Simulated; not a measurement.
# SnMn3N, a composed functional: a self-consistent calculation at fixed positions

Program: an electronic-structure code (development build), plane waves with its own PAW datasets. The cell is strained, with displaced atoms. It was generated, and needn't be a real material.

## Input

Lengths are in Å, energies in eV and positions fractional. Keys for the starting density, mixing and convergence are left out.

```yaml
crystal:
  lattice:
    - [4.124537, -0.0438, -0.132723]
    - [-0.0438, 3.99795, -0.134943]
    - [-0.132723, -0.134943, 3.833107]
  atoms:
    - { symbol: Sn, position: [0.996188, 0.003585, 0.019624] }
    - { symbol: Mn, position: [0.004625, 0.474022, 0.502432], spin: 4.5 }
    - { symbol: Mn, position: [0.494434, 0.983755, 0.502073], spin: -4.5 }
    - { symbol: Mn, position: [0.499514, 0.504574, 0.006253], spin: 4.5 }
    - { symbol: "N", position: [0.515382, 0.517732, 0.501414] }
kpoints:
  mp_grid: { grid: [3, 3, 3], shift: [0, 0, 0] }
magnetization:
  spin_polarized: true
scf:
  occupations: { method: fermi_dirac, width: 0.0523 }
hamiltonian:
  pseudopotentials: { kind: paw }
  xc:
    exchange: pbe
    correlation: pbe
    exx: { coeff: 0.177, omega: 0.174 }
basis:
  ecutwfc: 420
```

## Result

The hybrid ran on the mesh above. Its free energy and density were then corrected to a 5×5×5 mesh, by adding the change that a PBE run showed between the two meshes.

- Free energy: -18105.6051 eV per cell, -3621.1210 eV per atom (its zero depends on the PAW datasets)
- Valence electrons: 64
- k-points at the start of the run: 14
- Spin: collinear
- Total spin moment of the cell: about 3.0 μB

Electrons near each atom are the smooth valence density's integral over a sphere (radii in Å: Sn 1.40, Mn 1.40, N 1.02). The spheres may overlap, only waves up to 11 Å⁻¹ are summed, and the values aren't ionic charges. The spin moments are the program's own, from other spheres that don't overlap.

| Atom | Electrons | Spin moment, μB |
|---|---|---|
| Sn 1 | 12.59 | -0.06 |
| Mn 2 | 14.75 | 3.03 |
| Mn 3 | 14.91 | -2.97 |
| Mn 4 | 15.05 | 2.85 |
| N 5 | 5.17 | -0.04 |

Long-wave Fourier components of the smooth valence density, as its integral over the cell times exp(-iG·r), in electrons:

| h k l | d, Å | Re | Im |
|---|---|---|---|
| 1 0 0 | 4.117 | -5.92 | -0.18 |
| 0 1 0 | 3.990 | -5.85 | -0.16 |
| 0 0 1 | 3.820 | -5.95 | -1.31 |
| 1 -1 0 | 2.902 | 1.21 | 3.41 |
| 1 0 -1 | 2.900 | 0.90 | 1.07 |
| 0 1 -1 | 2.861 | 0.85 | 0.97 |
| 1 1 0 | 2.830 | 1.04 | -3.67 |
| 1 0 1 | 2.710 | 0.78 | -0.07 |
| 0 1 1 | 2.667 | 0.58 | -0.22 |
| 1 1 -1 | 2.386 | 30.2 | 4.13 |
| 1 -1 1 | 2.314 | 29.2 | -3.03 |
| 1 -1 -1 | 2.307 | 29.2 | -0.39 |
| 1 1 1 | 2.176 | 27.6 | 1.28 |
| 2 0 0 | 2.058 | 30.6 | -0.03 |

This state isn't known to be the ground state.
